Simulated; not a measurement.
# ThPd2Ge2, PBE: a self-consistent calculation at fixed positions

Program: an electronic-structure code (development build), plane waves with its own PAW datasets. The cell matches entry 1539345 of the Crystallography Open Database, at 1.024 times its volume per atom.

## Input

Lengths are in Å, energies in eV and positions fractional. Keys for the starting density, mixing and convergence are left out.

```yaml
crystal:
  lattice:
    - [0.0, 4.329149, 0.0]
    - [4.329149, 0.0, 0.0]
    - [2.164575, 2.164575, -5.092168]
  atoms:
    - { symbol: Th, position: [0.0, 0.0, 0.0] }
    - { symbol: Pd, position: [0.75, 0.25, 0.5] }
    - { symbol: Pd, position: [0.25, 0.75, 0.5] }
    - { symbol: Ge, position: [0.375, 0.375, 0.25] }
    - { symbol: Ge, position: [0.625, 0.625, 0.75] }
kpoints:
  mp_grid: { grid: [5, 5, 4], shift: [0.0, 0.0, 0.0] }
magnetization:
  spin_polarized: false
scf:
  occupations: { method: fermi_dirac }
  lower_state_search: "off"
hamiltonian:
  pseudopotentials: { kind: paw }
  xc: pbe
basis:
  ecutwfc: 420
```

## Result

- Free energy: -35773.3593 eV per cell, -7154.6719 eV per atom (its zero depends on the PAW datasets)
- Energy extrapolated to zero smearing: -35773.3189 eV per cell
- Valence electrons: 76
- k-points at the start of the run: 33
- Spin: not polarised

Electrons near each atom are the smooth valence density's integral over a sphere (radii in Å: Th 1.40, Pd 1.40, Ge 1.40). The spheres may overlap, only waves up to 11 Å⁻¹ are summed, and the values aren't ionic charges.

| Atom | Electrons |
|---|---|
| Th 1 | 8.43 |
| Pd 2 | 17.51 |
| Pd 3 | 17.51 |
| Ge 4 | 13.23 |
| Ge 5 | 13.23 |

Long-wave Fourier components of the smooth valence density, as its integral over the cell times exp(-iG·r), in electrons:

| h k l | d, Å | Re | Im |
|---|---|---|---|
| 0 0 1 | 5.092 | -22.9 | 0.00 |
| 0 1 1 | 3.984 | -9.72 | 0.00 |
| 1 0 1 | 3.984 | -9.72 | 0.00 |
| 0 1 0 | 3.984 | -9.72 | 0.00 |
| 1 0 0 | 3.984 | -9.72 | 0.00 |
| 1 1 1 | 3.061 | -0.30 | 0.00 |
| 1 -1 0 | 3.061 | -0.29 | 0.00 |
| 0 1 2 | 2.671 | 15.6 | 0.00 |
| 1 0 2 | 2.671 | 15.6 | 0.00 |
| 0 1 -1 | 2.671 | 15.6 | 0.00 |
| 1 0 -1 | 2.671 | 15.6 | 0.00 |
| 1 1 0 | 2.624 | 23.4 | 0.00 |
| 1 1 2 | 2.624 | 23.4 | 0.00 |
| 1 -1 1 | 2.624 | 23.4 | 0.00 |

This state isn't known to be the ground state.
